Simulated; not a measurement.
# BaMg4As3, r2SCAN: a self-consistent calculation at fixed positions

Program: an electronic-structure code (development build), plane waves with its own PAW datasets. The cell is a known structure type with other elements put in, at an estimated volume. It was generated, and needn't be a real material.

## Input

Lengths are in Å, energies in eV and positions fractional. Keys for the starting density, mixing and convergence are left out.

```yaml
crystal:
  lattice:
    - [4.723079, 0.0, 0.0]
    - [0.0, 4.723079, 0.0]
    - [0.0, 0.0, 8.915086]
  atoms:
    - { symbol: Ba, position: [0.0, 0.0, 0.0] }
    - { symbol: Mg, position: [0.0, 0.5, 0.31879] }
    - { symbol: Mg, position: [0.5, 0.0, 0.31879] }
    - { symbol: Mg, position: [0.0, 0.5, 0.68121] }
    - { symbol: Mg, position: [0.5, 0.0, 0.68121] }
    - { symbol: As, position: [0.0, 0.0, 0.5] }
    - { symbol: As, position: [0.5, 0.5, 0.14723] }
    - { symbol: As, position: [0.5, 0.5, 0.85277] }
kpoints:
  mp_grid: { grid: [4, 4, 2], shift: [0.5, 0.5, 0.0] }
magnetization:
  spin_polarized: false
scf:
  occupations: { method: fermi_dirac }
  lower_state_search: "off"
hamiltonian:
  pseudopotentials: { kind: paw }
  xc: r2scan
basis:
  ecutwfc: 500
```

## Result

- Free energy: -28268.7974 eV per cell, -3533.5997 eV per atom (its zero depends on the PAW datasets)
- Energy extrapolated to zero smearing: -28268.7515 eV per cell
- Valence electrons: 95
- k-points at the start of the run: 6
- Spin: not polarised

Electrons near each atom are the smooth valence density's integral over a sphere (radii in Å: Ba 1.40, Mg 1.40, As 1.40). The spheres may overlap, only waves up to 11 Å⁻¹ are summed, and the values aren't ionic charges.

| Atom | Electrons |
|---|---|
| Ba 1 | 7.39 |
| Mg 2 | 8.83 |
| Mg 3 | 8.83 |
| Mg 4 | 8.83 |
| Mg 5 | 8.83 |
| As 6 | 14.12 |
| As 7 | 14.11 |
| As 8 | 14.11 |

Long-wave Fourier components of the smooth valence density, as its integral over the cell times exp(-iG·r), in electrons:

| h k l | d, Å | Re | Im |
|---|---|---|---|
| 0 0 1 | 8.915 | -4.27 | 0.00 |
| 0 1 0 | 4.723 | -6.58 | 0.00 |
| 1 0 0 | 4.723 | -6.58 | 0.00 |
| 0 0 2 | 4.457 | -10.1 | 0.00 |
| 0 1 1 | 4.174 | -21.1 | 0.00 |
| 0 1 -1 | 4.174 | -21.1 | 0.00 |
| 1 0 1 | 4.174 | -21.1 | 0.00 |
| 1 0 -1 | 4.174 | -21.1 | 0.00 |
| 1 1 0 | 3.340 | 7.15 | 0.00 |
| 1 -1 0 | 3.340 | 7.15 | 0.00 |
| 0 1 2 | 3.242 | 20.4 | 0.00 |
| 0 1 -2 | 3.242 | 20.4 | 0.00 |
| 1 0 2 | 3.242 | 20.4 | 0.00 |
| 1 0 -2 | 3.242 | 20.4 | 0.00 |

This state isn't known to be the ground state.
